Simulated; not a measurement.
# C3N3H2F, PBE: a self-consistent calculation at fixed positions

Program: an electronic-structure code (development build), plane waves with its own PAW datasets. The system is an isolated atom, molecule or cluster in a periodic box.

## Input

Lengths are in Å, energies in eV and positions fractional. Keys for the starting density, mixing and convergence are left out.

```yaml
crystal:
  lattice:
    - [15.309111, 0.0, 0.0]
    - [0.0, 12.976767, 0.0]
    - [0.0, 0.0, 13.156638]
  atoms:
    - { symbol: C, position: [0.579003462, 0.534874647, 0.451414389] }
    - { symbol: C, position: [0.568707623, 0.4675624, 0.533699205] }
    - { symbol: "N", position: [0.476974988, 0.46045899, 0.580893485] }
    - { symbol: C, position: [0.411815267, 0.510963891, 0.535188812] }
    - { symbol: "N", position: [0.441563348, 0.573657173, 0.450664869] }
    - { symbol: "N", position: [0.515750027, 0.58321724, 0.41108471] }
    - { symbol: H, position: [0.646714117, 0.535449229, 0.429634546] }
    - { symbol: F, position: [0.628550037, 0.41678276, 0.58891529] }
    - { symbol: H, position: [0.353285883, 0.499498312, 0.547916386] }
kpoints:
  mp_grid: { grid: [1, 1, 1], shift: [0.0, 0.0, 0.0] }
magnetization:
  spin_polarized: false
scf:
  occupations: { method: fermi_dirac }
  lower_state_search: "off"
hamiltonian:
  pseudopotentials: { kind: paw }
  xc: pbe
basis:
  ecutwfc: 420
```

## Result

- Free energy: -2739.4250 eV per cell, -304.3806 eV per atom (its zero depends on the PAW datasets)
- Energy extrapolated to zero smearing: -2739.4242 eV per cell
- Valence electrons: 36
- k-points at the start of the run: 1
- Spin: not polarised

Electrons near each atom are the smooth valence density's integral over a sphere (radii in Å: C 1.06, N 1.02, H 0.66, F 0.96). The spheres may overlap, only waves up to 11 Å⁻¹ are summed, and the values aren't ionic charges.

| Atom | Electrons |
|---|---|
| C 1 | 5.05 |
| C 2 | 4.75 |
| N 3 | 5.18 |
| C 4 | 4.88 |
| N 5 | 5.53 |
| N 6 | 5.78 |
| H 7 | 0.89 |
| F 8 | 6.81 |
| H 9 | 1.10 |

Long-wave Fourier components of the smooth valence density, as its integral over the cell times exp(-iG·r), in electrons:

| h k l | d, Å | Re | Im |
|---|---|---|---|
| 1 0 0 | 15.309 | -30.7 | 4.39 |
| 0 0 1 | 13.157 | -31.9 | 2.28 |
| 0 1 0 | 12.977 | -32.5 | 0.57 |
| 1 0 1 | 9.978 | 25.7 | -4.80 |
| 1 0 -1 | 9.978 | 28.6 | -2.33 |
| 1 1 0 | 9.899 | 30.6 | -5.02 |
| 1 -1 0 | 9.899 | 25.0 | -2.43 |
| 0 1 1 | 9.239 | 33.8 | -2.91 |
| 0 1 -1 | 9.239 | 24.0 | 1.56 |
| 1 1 1 | 7.910 | -30.1 | 6.95 |
| 1 1 -1 | 7.910 | -24.0 | 1.60 |
| 1 -1 1 | 7.910 | -17.0 | 1.77 |
| 1 -1 -1 | 7.910 | -27.5 | 1.79 |
| 2 0 0 | 7.655 | 17.9 | -5.55 |

This state isn't known to be the ground state.
